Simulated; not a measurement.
# Sb2TaSe2, PBEsol with spin-orbit coupling: a self-consistent calculation at fixed positions

Program: an electronic-structure code (development build), plane waves with its own PAW datasets. The cell is a known structure type with other elements put in, then strained and with its atoms displaced. It was generated, and needn't be a real material.

## Input

Lengths are in Å, energies in eV and positions fractional. Keys for the starting density, mixing and convergence are left out.

```yaml
crystal:
  lattice:
    - [2.014025, 3.524815, -0.021172]
    - [-2.038043, 3.538682, 0.013048]
    - [-0.073812, -2.365713, 9.589456]
  atoms:
    - { symbol: Sb, position: [0.435797, 0.462507, 0.17737] }
    - { symbol: Sb, position: [0.57324, 0.564582, 0.78067] }
    - { symbol: Ta, position: [0.179913, 0.205445, 0.636125] }
    - { symbol: Se, position: [0.771116, 0.811366, 0.351617] }
    - { symbol: Se, position: [0.007663, 0.03732, 0.004408] }
kpoints:
  mp_grid: { grid: [5, 5, 2], shift: [0.5, 0.5, 0.0] }
magnetization:
  noncollinear: true
  spin_orbit: true
scf:
  occupations: { method: fermi_dirac }
hamiltonian:
  pseudopotentials: { kind: paw_fr }
  xc: pbesol
basis:
  ecutwfc: 420
```

## Result

- Free energy: -33495.9684 eV per cell, -6699.1937 eV per atom (its zero depends on the PAW datasets)
- Energy extrapolated to zero smearing: -33495.9030 eV per cell
- Valence electrons: 75
- k-points at the start of the run: 26
- Spin: spinor wavefunctions, with every site's spin moment under 0.01 μB

Electrons near each atom are the smooth valence density's integral over a sphere (radii in Å: Sb 1.40, Ta 1.40, Se 1.40). The spheres may overlap, only waves up to 11 Å⁻¹ are summed, and the values aren't ionic charges.

| Atom | Electrons |
|---|---|
| Sb 1 | 12.95 |
| Sb 2 | 13.27 |
| Ta 3 | 10.91 |
| Se 4 | 14.87 |
| Se 5 | 14.91 |

Long-wave Fourier components of the smooth valence density, as its integral over the cell times exp(-iG·r), in electrons:

| h k l | d, Å | Re | Im |
|---|---|---|---|
| 0 0 1 | 9.586 | 7.20 | -2.43 |
| 0 0 2 | 4.793 | -10.1 | -2.09 |
| 1 1 -1 | 3.506 | 4.82 | -5.33 |
| 0 1 0 | 3.504 | -0.65 | 2.55 |
| 1 0 0 | 3.472 | -1.33 | 4.86 |
| 1 1 0 | 3.428 | 9.58 | -3.92 |
| 1 0 -1 | 3.417 | -3.48 | -4.20 |
| 0 1 -1 | 3.413 | -6.55 | -2.16 |
| 0 0 3 | 3.195 | 13.8 | -7.20 |
| 0 1 1 | 3.182 | 9.50 | -7.43 |
| 1 1 -2 | 3.173 | 7.33 | 7.62 |
| 1 0 1 | 3.130 | 9.49 | -3.83 |
| 1 0 -2 | 3.014 | 42.7 | -5.77 |
| 1 1 1 | 3.006 | 42.2 | 0.48 |

This state isn't known to be the ground state.
